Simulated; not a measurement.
# Sm2Ge4Rh2, PBE: a self-consistent calculation at fixed positions

Program: an electronic-structure code (development build), plane waves with its own PAW datasets. The cell is disordered. It was generated, and needn't be a real material.

## Input

Lengths are in Å, energies in eV and positions fractional. Keys for the starting density, mixing and convergence are left out.

```yaml
crystal:
  lattice:
    - [4.954219, 0.091955, 0.591362]
    - [-0.239429, 6.077905, -0.975489]
    - [-0.851788, 0.249512, 5.136773]
  atoms:
    - { symbol: Sm, position: [0.917395, 0.784824, 0.983755] }
    - { symbol: Sm, position: [0.636946, 0.01066, 0.501672] }
    - { symbol: Ge, position: [0.527316, 0.229936, 0.058427] }
    - { symbol: Ge, position: [0.756557, 0.466746, 0.543154] }
    - { symbol: Ge, position: [0.18218, 0.284176, 0.42213] }
    - { symbol: Ge, position: [0.413436, 0.599379, 0.084018] }
    - { symbol: Rh, position: [0.004248, 0.280512, 0.92588] }
    - { symbol: Rh, position: [0.171099, 0.695577, 0.485921] }
kpoints:
  mp_grid: { grid: [4, 3, 4], shift: [0.0, 0.5, 0.5] }
magnetization:
  spin_polarized: false
scf:
  occupations: { method: fermi_dirac }
  lower_state_search: "off"
hamiltonian:
  pseudopotentials: { kind: paw }
  xc: pbe
basis:
  ecutwfc: 420
```

## Result

- Free energy: -46467.7771 eV per cell, -5808.4721 eV per atom (its zero depends on the PAW datasets)
- Energy extrapolated to zero smearing: -46467.0577 eV per cell
- Valence electrons: 122
- k-points at the start of the run: 24
- Spin: not polarised

Electrons near each atom are the smooth valence density's integral over a sphere (radii in Å: Sm 1.40, Ge 1.40, Rh 1.40). The spheres may overlap, only waves up to 11 Å⁻¹ are summed, and the values aren't ionic charges.

| Atom | Electrons |
|---|---|
| Sm 1 | 13.84 |
| Sm 2 | 13.83 |
| Ge 3 | 13.16 |
| Ge 4 | 13.05 |
| Ge 5 | 13.05 |
| Ge 6 | 13.14 |
| Rh 7 | 16.25 |
| Rh 8 | 16.33 |

Long-wave Fourier components of the smooth valence density, as its integral over the cell times exp(-iG·r), in electrons:

| h k l | d, Å | Re | Im |
|---|---|---|---|
| 0 1 0 | 6.122 | -15.3 | -8.41 |
| 0 0 1 | 5.179 | -2.14 | -6.26 |
| 1 0 0 | 4.980 | 7.08 | -0.50 |
| 0 1 -1 | 4.175 | -1.10 | -7.03 |
| 1 -1 0 | 3.950 | -8.06 | 5.89 |
| 1 1 0 | 3.783 | -1.14 | 12.5 |
| 0 1 1 | 3.765 | 0.29 | -3.16 |
| 1 0 -1 | 3.681 | 9.70 | -9.33 |
| 1 0 1 | 3.505 | -12.3 | 15.0 |
| 1 1 -1 | 3.214 | -0.46 | 5.27 |
| 1 -1 1 | 3.185 | 19.9 | -2.96 |
| 1 -1 -1 | 3.098 | 15.4 | 6.03 |
| 0 2 0 | 3.061 | -24.3 | -4.22 |
| 1 1 1 | 2.917 | 17.9 | 1.24 |

This state isn't known to be the ground state.
